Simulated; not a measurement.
# Co3YB2, PBE: a self-consistent calculation at fixed positions

Program: an electronic-structure code (development build), plane waves with its own PAW datasets. The cell matches entry 1510628 of the Crystallography Open Database, at 1.020 times its volume per atom.

## Input

Lengths are in Å, energies in eV and positions fractional. Keys for the starting density, mixing and convergence are left out.

```yaml
crystal:
  lattice:
    - [2.542512, 4.403755, 0.0]
    - [-2.542512, 4.403755, 0.0]
    - [0.0, 0.0, 3.055444]
  atoms:
    - { symbol: Co, position: [0.5, 0.5, 0.5] }
    - { symbol: Co, position: [0.5, 0.0, 0.5] }
    - { symbol: Co, position: [0.0, 0.5, 0.5] }
    - { symbol: "Y", position: [0.0, 0.0, 0.0] }
    - { symbol: B, position: [0.3333, 0.3334, 0.0] }
    - { symbol: B, position: [0.6666, 0.6667, 0.0] }
kpoints:
  mp_grid: { grid: [4, 4, 6], shift: [0.0, 0.0, 0.5] }
magnetization:
  spin_polarized: false
scf:
  occupations: { method: fermi_dirac }
  lower_state_search: "off"
hamiltonian:
  pseudopotentials: { kind: paw }
  xc: pbe
basis:
  ecutwfc: 420
```

## Result

- Free energy: -19541.8747 eV per cell, -3256.9791 eV per atom (its zero depends on the PAW datasets)
- Energy extrapolated to zero smearing: -19541.8099 eV per cell
- Valence electrons: 68
- k-points at the start of the run: 21
- Spin: not polarised

Electrons near each atom are the smooth valence density's integral over a sphere (radii in Å: Co 1.39, Y 1.40, B 1.15). The spheres may overlap, only waves up to 11 Å⁻¹ are summed, and the values aren't ionic charges.

| Atom | Electrons |
|---|---|
| Co 1 | 17.21 |
| Co 2 | 17.21 |
| Co 3 | 17.21 |
| Y 4 | 8.97 |
| B 5 | 2.88 |
| B 6 | 2.88 |

Long-wave Fourier components of the smooth valence density, as its integral over the cell times exp(-iG·r), in electrons:

| h k l | d, Å | Re | Im |
|---|---|---|---|
| 0 1 0 | 4.404 | -9.24 | 0.00 |
| 1 0 0 | 4.404 | -9.24 | 0.00 |
| 1 1 0 | 4.404 | -9.24 | 0.00 |
| 0 0 1 | 3.055 | -30.0 | 0.00 |
| 1 -1 0 | 2.542 | -5.34 | 0.00 |
| 1 2 0 | 2.542 | -5.34 | 0.00 |
| 2 1 0 | 2.542 | -5.34 | 0.00 |
| 0 1 1 | 2.510 | 14.6 | 0.00 |
| 0 1 -1 | 2.510 | 14.6 | 0.00 |
| 1 0 1 | 2.510 | 14.6 | 0.00 |
| 1 0 -1 | 2.510 | 14.6 | 0.00 |
| 1 1 1 | 2.510 | 14.6 | 0.00 |
| 1 1 -1 | 2.510 | 14.6 | 0.00 |
| 0 2 0 | 2.202 | 33.6 | 0.00 |

This state isn't known to be the ground state.
